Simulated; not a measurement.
# Ba2In2Br2O5, r2SCAN: a self-consistent calculation at fixed positions

Program: an electronic-structure code (development build), plane waves with its own PAW datasets. The cell is a crystal's, with a point defect. It was generated, and needn't be a real material.

## Input

Lengths are in Å, energies in eV and positions fractional. Keys for the starting density, mixing and convergence are left out.

```yaml
crystal:
  lattice:
    - [-0.005669, 4.479203, -0.164443]
    - [4.453808, -0.005669, 0.073624]
    - [2.000362, 2.736428, -13.01136]
  atoms:
    - { symbol: Ba, position: [0.483057, 0.455809, 0.999445] }
    - { symbol: Ba, position: [0.362547, 0.322983, 0.326375] }
    - { symbol: In, position: [0.109844, 0.101412, 0.840181] }
    - { symbol: In, position: [0.918204, 0.923072, 0.150301] }
    - { symbol: Br, position: [0.160188, 0.187711, 0.596029] }
    - { symbol: Br, position: [0.827666, 0.807482, 0.405261] }
    - { symbol: O, position: [0.622956, 0.110083, 0.818756] }
    - { symbol: O, position: [0.018145, 0.574842, 0.833193] }
    - { symbol: O, position: [0.380396, 0.903624, 0.183574] }
    - { symbol: O, position: [0.901483, 0.402033, 0.189227] }
    - { symbol: O, position: [0.032946, 0.054611, 0.002765] }
kpoints:
  mp_grid: { grid: [4, 4, 2], shift: [0.0, 0.0, 0.5] }
magnetization:
  spin_polarized: false
scf:
  occupations: { method: fermi_dirac }
  lower_state_search: "off"
hamiltonian:
  pseudopotentials: { kind: paw }
  xc: r2scan
basis:
  ecutwfc: 500
```

## Result

- Free energy: -31585.5579 eV per cell, -2871.4144 eV per atom (its zero depends on the PAW datasets)
- Energy extrapolated to zero smearing: -31585.3574 eV per cell
- Valence electrons: 90
- k-points at the start of the run: 16
- Spin: not polarised

Electrons near each atom are the smooth valence density's integral over a sphere (radii in Å: Ba 1.40, In 1.40, Br 1.40, O 0.95). The spheres may overlap, only waves up to 11 Å⁻¹ are summed, and the values aren't ionic charges.

| Atom | Electrons |
|---|---|
| Ba 1 | 7.31 |
| Ba 2 | 7.34 |
| In 3 | 11.32 |
| In 4 | 11.54 |
| Br 5 | 5.85 |
| Br 6 | 6.09 |
| O 7 | 5.45 |
| O 8 | 5.48 |
| O 9 | 5.56 |
| O 10 | 5.57 |
| O 11 | 5.74 |

Long-wave Fourier components of the smooth valence density, as its integral over the cell times exp(-iG·r), in electrons:

| h k l | d, Å | Re | Im |
|---|---|---|---|
| 0 0 1 | 12.934 | 23.9 | -8.20 |
| 0 0 2 | 6.467 | -9.74 | 6.43 |
| 1 0 1 | 4.461 | 13.7 | 3.96 |
| 0 1 0 | 4.412 | 16.0 | -10.6 |
| 0 1 1 | 4.363 | 16.1 | -0.39 |
| 1 0 0 | 4.350 | 18.2 | -4.51 |
| 0 0 3 | 4.311 | -20.2 | 1.30 |
| 1 0 2 | 4.096 | 0.35 | -2.93 |
| 0 1 -1 | 4.011 | -2.52 | -2.99 |
| 0 1 2 | 3.902 | 2.78 | -2.75 |
| 1 0 -1 | 3.852 | 1.85 | -2.64 |
| 1 0 3 | 3.515 | -7.25 | -5.98 |
| 0 1 -2 | 3.432 | -8.11 | 5.17 |
| 0 1 3 | 3.320 | -5.41 | -7.64 |

This state isn't known to be the ground state.
